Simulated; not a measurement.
# Cd4P6Br2, PBEsol: a self-consistent calculation at fixed positions

Program: an electronic-structure code (development build), plane waves with its own PAW datasets. The cell is a slab in vacuum. It was generated, and needn't be a real material.

## Input

Lengths are in Å, energies in eV and positions fractional. Keys for the starting density, mixing and convergence are left out.

```yaml
crystal:
  lattice:
    - [7.596101, 0.0, 0.0]
    - [0.529492, 6.320555, 0.0]
    - [0.0, 0.0, 22.85932974]
  atoms:
    - { symbol: Cd, position: [0.067884, 0.064158, 0.56364874] }
    - { symbol: Cd, position: [0.501165, 0.846456, 0.37183942] }
    - { symbol: Cd, position: [0.929703, 0.589109, 0.43993511] }
    - { symbol: Cd, position: [0.497352, 0.266628, 0.50586174] }
    - { symbol: P, position: [0.782662, 0.013174, 0.62816058] }
    - { symbol: P, position: [0.207314, 0.117092, 0.38963098] }
    - { symbol: P, position: [0.004638, 0.989096, 0.45196809] }
    - { symbol: P, position: [0.597127, 0.327978, 0.61639181] }
    - { symbol: P, position: [0.20077, 0.448772, 0.42880108] }
    - { symbol: P, position: [0.70045, 0.285733, 0.45005381] }
    - { symbol: Br, position: [0.000348, 0.515566, 0.56736344] }
    - { symbol: Br, position: [0.505402, 0.781098, 0.48955418] }
kpoints:
  mp_grid: { grid: [3, 3, 1], shift: [0.0, 0.5, 0.0] }
magnetization:
  spin_polarized: false
scf:
  occupations: { method: gaussian, width: 0.2052 }
  lower_state_search: "off"
hamiltonian:
  pseudopotentials: { kind: paw }
  xc: pbesol
efield:
  axis: 3
  dipole_correction: true
  amplitude: 0.194
basis:
  ecutwfc: 420
```

## Result

- Free energy: -42640.4428 eV per cell, -3553.3702 eV per atom (its zero depends on the PAW datasets)
- Energy extrapolated to zero smearing: -42640.3434 eV per cell
- Valence electrons: 124
- k-points at the start of the run: 5
- Spin: not polarised

Electrons near each atom are the smooth valence density's integral over a sphere (radii in Å: Cd 1.40, P 1.39, Br 1.40). The spheres may overlap, only waves up to 11 Å⁻¹ are summed, and the values aren't ionic charges.

| Atom | Electrons |
|---|---|
| Cd 1 | 18.58 |
| Cd 2 | 18.56 |
| Cd 3 | 18.89 |
| Cd 4 | 19.02 |
| P 5 | 4.02 |
| P 6 | 4.35 |
| P 7 | 4.24 |
| P 8 | 4.00 |
| P 9 | 4.50 |
| P 10 | 4.70 |
| Br 11 | 5.97 |
| Br 12 | 6.00 |

Long-wave Fourier components of the smooth valence density, as its integral over the cell times exp(-iG·r), in electrons:

| h k l | d, Å | Re | Im |
|---|---|---|---|
| 0 0 1 | 22.859 | -108 | -12.3 |
| 0 0 2 | 11.430 | 68.7 | 17.6 |
| 0 0 3 | 7.620 | -25.4 | -13.6 |
| 1 0 0 | 7.570 | -0.64 | 2.70 |
| 1 0 1 | 7.186 | -3.75 | 10.2 |
| 1 0 -1 | 7.186 | -0.38 | -14.0 |
| 0 1 0 | 6.321 | 9.16 | -5.69 |
| 1 0 2 | 6.311 | 6.84 | -16.1 |
| 1 0 -2 | 6.311 | 7.04 | 16.8 |
| 0 1 1 | 6.092 | 11.6 | 10.9 |
| 0 1 -1 | 6.092 | -21.8 | 5.80 |
| 0 0 4 | 5.715 | -4.01 | 3.53 |
| 0 1 2 | 5.531 | -29.3 | -22.1 |
| 0 1 -2 | 5.531 | 21.2 | -6.73 |

This state isn't known to be the ground state.
